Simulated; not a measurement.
# Si2YOsMg2Li2Ge2, a composed functional: a self-consistent calculation at fixed positions

Program: an electronic-structure code (development build), plane waves with its own PAW datasets. The cell is a stack of two films. It was generated, and needn't be a real material.

## Input

Lengths are in Å, energies in eV and positions fractional. Keys for the starting density, mixing and convergence are left out.

```yaml
crystal:
  lattice:
    - [4.21215, 0.071101, -0.013044]
    - [-2.044499, 3.54868, -0.025841]
    - [-0.043688, -0.125163, 13.778478]
  atoms:
    - { symbol: Si, position: [0.296333, 0.202437, 0.063589] }
    - { symbol: Si, position: [0.620714, 0.856094, 0.067069] }
    - { symbol: "Y", position: [0.924813, 0.513078, 0.198098] }
    - { symbol: Os, position: [0.142174, 0.360974, 0.873864] }
    - { symbol: Mg, position: [0.14054, 0.359097, 0.60573] }
    - { symbol: Mg, position: [0.466046, 0.020632, 0.481864] }
    - { symbol: Li, position: [0.807951, 0.682238, 0.405357] }
    - { symbol: Li, position: [0.813023, 0.696585, 0.68263] }
    - { symbol: Ge, position: [0.145112, 0.357175, 0.395279] }
    - { symbol: Ge, position: [0.467764, 0.027851, 0.698088] }
kpoints:
  mp_grid: { grid: [5, 5, 2], shift: [0.0, 0.0, 0.0] }
magnetization:
  spin_polarized: false
scf:
  occupations: { method: fermi_dirac, width: 0.0738 }
  lower_state_search: "off"
hamiltonian:
  pseudopotentials: { kind: paw }
  xc: { exchange: slater, correlation: pbe }
basis:
  ecutwfc: 420
```

## Result

- Free energy: -28450.9731 eV per cell, -2845.0973 eV per atom (its zero depends on the PAW datasets)
- Energy extrapolated to zero smearing: -28450.8801 eV per cell
- Valence electrons: 89
- k-points at the start of the run: 26
- Spin: not polarised

Electrons near each atom are the smooth valence density's integral over a sphere (radii in Å: Si 1.40, Y 1.40, Os 1.40, Mg 1.40, Li 1.40, Ge 1.40). The spheres may overlap, only waves up to 11 Å⁻¹ are summed, and the values aren't ionic charges.

| Atom | Electrons |
|---|---|
| Si 1 | 3.37 |
| Si 2 | 3.33 |
| Y 3 | 8.84 |
| Os 4 | 14.04 |
| Mg 5 | 9.09 |
| Mg 6 | 9.12 |
| Li 7 | 3.20 |
| Li 8 | 3.11 |
| Ge 9 | 13.03 |
| Ge 10 | 12.85 |

Long-wave Fourier components of the smooth valence density, as its integral over the cell times exp(-iG·r), in electrons:

| h k l | d, Å | Re | Im |
|---|---|---|---|
| 0 0 1 | 13.777 | -15.0 | 8.65 |
| 0 0 2 | 6.888 | 0.09 | 2.48 |
| 0 0 3 | 4.592 | -1.08 | -7.08 |
| 1 0 0 | 3.685 | 5.71 | -20.3 |
| 0 1 0 | 3.582 | -6.54 | -21.0 |
| 1 -1 0 | 3.577 | -11.7 | 16.2 |
| 1 0 -1 | 3.573 | -2.23 | 15.6 |
| 1 0 1 | 3.547 | 13.7 | -3.52 |
| 0 1 -1 | 3.482 | -11.6 | -5.58 |
| 1 -1 1 | 3.466 | 1.90 | -4.41 |
| 1 -1 -1 | 3.459 | 10.6 | 0.79 |
| 0 1 1 | 3.452 | -0.75 | 14.9 |
| 0 0 4 | 3.444 | -17.1 | 21.2 |
| 1 0 -2 | 3.269 | -11.6 | -15.9 |

This state isn't known to be the ground state.
